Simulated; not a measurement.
# Y2, PBE: a self-consistent calculation at fixed positions

Program: an electronic-structure code (development build), plane waves with its own PAW datasets. The cell is a known structure type with other elements put in, at an estimated volume. It was generated, and needn't be a real material.

## Input

Lengths are in Å, energies in eV and positions fractional. Keys for the starting density, mixing and convergence are left out.

```yaml
crystal:
  lattice:
    - [1.85753, 3.217334, 0.0]
    - [-1.85753, 3.217334, 0.0]
    - [0.0, 0.0, 5.832063]
  atoms:
    - { symbol: "Y", position: [0.33333, 0.33334, 0.25] }
    - { symbol: "Y", position: [0.66666, 0.66667, 0.75] }
kpoints:
  mp_grid: { grid: [6, 6, 3], shift: [0.0, 0.0, 0.5] }
magnetization:
  spin_polarized: false
scf:
  occupations: { method: fermi_dirac }
  lower_state_search: "off"
hamiltonian:
  pseudopotentials: { kind: paw }
  xc: pbe
basis:
  ecutwfc: 420
```

## Result

- Free energy: -7697.3839 eV per cell, -3848.6919 eV per atom (its zero depends on the PAW datasets)
- Energy extrapolated to zero smearing: -7697.3260 eV per cell
- Valence electrons: 22
- k-points at the start of the run: 14
- Spin: not polarised

Electrons near each atom are the smooth valence density's integral over a sphere (radii in Å: Y 1.40). The spheres may overlap, only waves up to 11 Å⁻¹ are summed, and the values aren't ionic charges.

| Atom | Electrons |
|---|---|
| Y 1 | 8.80 |
| Y 2 | 8.80 |

Long-wave Fourier components of the smooth valence density, as its integral over the cell times exp(-iG·r), in electrons:

| h k l | d, Å | Re | Im |
|---|---|---|---|
| 0 1 0 | 3.217 | -5.57 | 0.00 |
| 1 0 0 | 3.217 | -5.57 | 0.00 |
| 1 1 0 | 3.217 | -5.57 | 0.00 |
| 0 0 2 | 2.916 | -9.97 | 0.00 |
| 0 1 1 | 2.817 | -8.32 | 0.00 |
| 0 1 -1 | 2.817 | 8.32 | 0.00 |
| 1 0 1 | 2.817 | -8.32 | 0.00 |
| 1 0 -1 | 2.817 | 8.32 | 0.00 |
| 1 1 1 | 2.817 | 8.32 | 0.00 |
| 1 1 -1 | 2.817 | -8.32 | 0.00 |
| 0 1 2 | 2.161 | 3.41 | 0.00 |
| 0 1 -2 | 2.161 | 3.41 | 0.00 |
| 1 0 2 | 2.161 | 3.41 | 0.00 |
| 1 0 -2 | 2.161 | 3.41 | 0.00 |

This state isn't known to be the ground state.
